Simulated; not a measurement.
# V2Na2N2, PBE0: a self-consistent calculation at fixed positions

Program: an electronic-structure code (development build), plane waves with its own PAW datasets. The cell is a known structure type with other elements put in, at an estimated volume. It was generated, and needn't be a real material.

## Input

Lengths are in Å, energies in eV and positions fractional. Keys for the starting density, mixing and convergence are left out.

```yaml
crystal:
  lattice:
    - [1.516982, 2.627486, 0.0]
    - [-1.516982, 2.627486, 0.0]
    - [0.0, 0.0, 9.921826]
  atoms:
    - { symbol: V, position: [0.0, 0.0, 4.0e-05], spin: 2.0 }
    - { symbol: V, position: [0.0, 0.0, 0.50004], spin: -2.0 }
    - { symbol: Na, position: [0.3333, 0.3334, 0.2466], spin: 0.0 }
    - { symbol: Na, position: [0.6666, 0.6667, 0.7466], spin: 0.0 }
    - { symbol: "N", position: [0.6667, 0.6666, 0.098], spin: 0.0 }
    - { symbol: "N", position: [0.3334, 0.3333, 0.598], spin: 0.0 }
kpoints:
  mp_grid: { grid: [7, 7, 2], shift: [0, 0, 0] }
magnetization:
  spin_polarized: true
scf:
  occupations: { method: cold, width: 0.0128 }
hamiltonian:
  pseudopotentials: { kind: paw }
  xc: pbe0
basis:
  ecutwfc: 420
```

## Result

- Free energy: -9564.7291 eV per cell, -1594.1215 eV per atom (its zero depends on the PAW datasets)
- Energy extrapolated to zero smearing: -9564.7291 eV per cell
- Valence electrons: 54
- k-points at the start of the run: 50
- Spin: collinear
- Total spin moment of the cell: about 0.0 μB

Electrons near each atom are the smooth valence density's integral over a sphere (radii in Å: V 1.40, Na 1.40, N 1.02). The spheres may overlap, only waves up to 11 Å⁻¹ are summed, and the values aren't ionic charges. The spin moments are the program's own, from other spheres that don't overlap.

| Atom | Electrons | Spin moment, μB |
|---|---|---|
| V 1 | 12.49 | 1.59 |
| V 2 | 12.49 | -1.59 |
| Na 3 | 8.66 | -0.01 |
| Na 4 | 8.66 | 0.01 |
| N 5 | 4.95 | -0.20 |
| N 6 | 4.95 | 0.20 |

Long-wave Fourier components of the smooth valence density, as its integral over the cell times exp(-iG·r), in electrons:

| h k l | d, Å | Re | Im |
|---|---|---|---|
| 0 0 2 | 4.961 | 8.73 | -9.14 |
| 0 1 0 | 2.627 | 5.64 | 0.00 |
| 1 0 0 | 2.627 | 5.54 | 0.00 |
| 1 1 0 | 2.627 | 5.54 | 0.00 |
| 0 1 1 | 2.540 | -7.79 | 3.97 |
| 0 1 -1 | 2.540 | 7.78 | 3.96 |
| 1 0 1 | 2.540 | -7.71 | 3.94 |
| 1 0 -1 | 2.540 | 7.71 | 3.95 |
| 1 1 1 | 2.540 | 7.71 | -3.95 |
| 1 1 -1 | 2.540 | -7.71 | -3.95 |
| 0 0 4 | 2.481 | 21.8 | -2.64 |
| 0 1 2 | 2.322 | 18.5 | 2.69 |
| 0 1 -2 | 2.322 | 18.5 | -2.70 |
| 1 0 2 | 2.322 | 18.4 | 2.71 |

This state isn't known to be the ground state. A hybrid can settle in a wrong state on a partly filled d or f shell, so these values are doubtful.
